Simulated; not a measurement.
# Fe4Mo8, r2SCAN: a self-consistent calculation at fixed positions

Program: an electronic-structure code (development build), plane waves with its own PAW datasets. The cell is a known structure type with other elements put in, at an estimated volume. It was generated, and needn't be a real material.

## Input

Lengths are in Å, energies in eV and positions fractional. Keys for the starting density, mixing and convergence are left out.

```yaml
crystal:
  lattice:
    - [3.589319, 3.589319, 7.178638]
    - [7.178638, 3.589319, 3.589319]
    - [3.589319, 7.178638, 3.589319]
  atoms:
    - { symbol: Fe, position: [0.0, 0.0, 0.0], spin: 4.0 }
    - { symbol: Fe, position: [0.5, 0.5, 0.5], spin: -4.0 }
    - { symbol: Fe, position: [0.125, 0.125, 0.125], spin: 4.0 }
    - { symbol: Fe, position: [0.625, 0.625, 0.625], spin: -4.0 }
    - { symbol: Mo, position: [0.3125, 0.3125, 0.3125], spin: 2.0 }
    - { symbol: Mo, position: [0.8125, 0.8125, 0.8125], spin: -2.0 }
    - { symbol: Mo, position: [0.0625, 0.5625, 0.0625], spin: 2.0 }
    - { symbol: Mo, position: [0.5625, 0.0625, 0.5625], spin: -2.0 }
    - { symbol: Mo, position: [0.0625, 0.5625, 0.5625], spin: 2.0 }
    - { symbol: Mo, position: [0.5625, 0.0625, 0.0625], spin: -2.0 }
    - { symbol: Mo, position: [0.0625, 0.0625, 0.5625], spin: 2.0 }
    - { symbol: Mo, position: [0.5625, 0.5625, 0.0625], spin: -2.0 }
kpoints:
  mp_grid: { grid: [4, 4, 4], shift: [0.0, 0.0, 0.0] }
magnetization:
  spin_polarized: true
scf:
  occupations: { method: fermi_dirac, width: 0.0104 }
hamiltonian:
  pseudopotentials: { kind: paw }
  xc: r2scan
basis:
  ecutwfc: 500
```

## Result

- Free energy: -57677.1843 eV per cell, -4806.4320 eV per atom (its zero depends on the PAW datasets)
- Energy extrapolated to zero smearing: -57677.1822 eV per cell
- Valence electrons: 176
- k-points at the start of the run: 24
- Spin: collinear
- Total spin moment of the cell: about 0.0 μB

Electrons near each atom are the smooth valence density's integral over a sphere (radii in Å: Fe 1.40, Mo 1.40). The spheres may overlap, only waves up to 11 Å⁻¹ are summed, and the values aren't ionic charges. The spin moments are the program's own, from other spheres that don't overlap.

| Atom | Electrons | Spin moment, μB |
|---|---|---|
| Fe 1 | 15.29 | 3.11 |
| Fe 2 | 15.29 | -3.11 |
| Fe 3 | 15.29 | 3.11 |
| Fe 4 | 15.29 | -3.11 |
| Mo 5 | 13.14 | 0.00 |
| Mo 6 | 13.14 | 0.00 |
| Mo 7 | 13.15 | 0.01 |
| Mo 8 | 13.15 | -0.01 |
| Mo 9 | 13.15 | -0.01 |
| Mo 10 | 13.15 | 0.01 |
| Mo 11 | 13.15 | 0.01 |
| Mo 12 | 13.15 | -0.01 |

Long-wave Fourier components of the smooth valence density, as its integral over the cell times exp(-iG·r), in electrons:

| h k l | d, Å | Re | Im |
|---|---|---|---|
| 0 1 1 | 4.145 | -2.11 | 2.11 |
| 1 1 0 | 4.145 | -2.11 | 2.11 |
| 2 2 2 | 4.145 | -2.12 | -2.12 |
| 1 0 1 | 4.145 | -2.11 | 2.11 |
| 1 1 2 | 3.589 | 0.00 | 0.04 |
| 1 2 1 | 3.589 | 0.00 | 0.04 |
| 2 1 1 | 3.589 | 0.00 | 0.04 |
| 3 3 2 | 2.538 | 41.0 | 0.00 |
| 0 1 -1 | 2.538 | 41.0 | 0.00 |
| 1 0 -1 | 2.538 | 41.0 | 0.00 |
| 1 -1 0 | 2.538 | 41.0 | 0.00 |
| 2 3 3 | 2.538 | 41.0 | 0.00 |
| 3 2 3 | 2.538 | 41.0 | 0.00 |
| 3 1 2 | 2.164 | 31.8 | 31.8 |

This state isn't known to be the ground state.
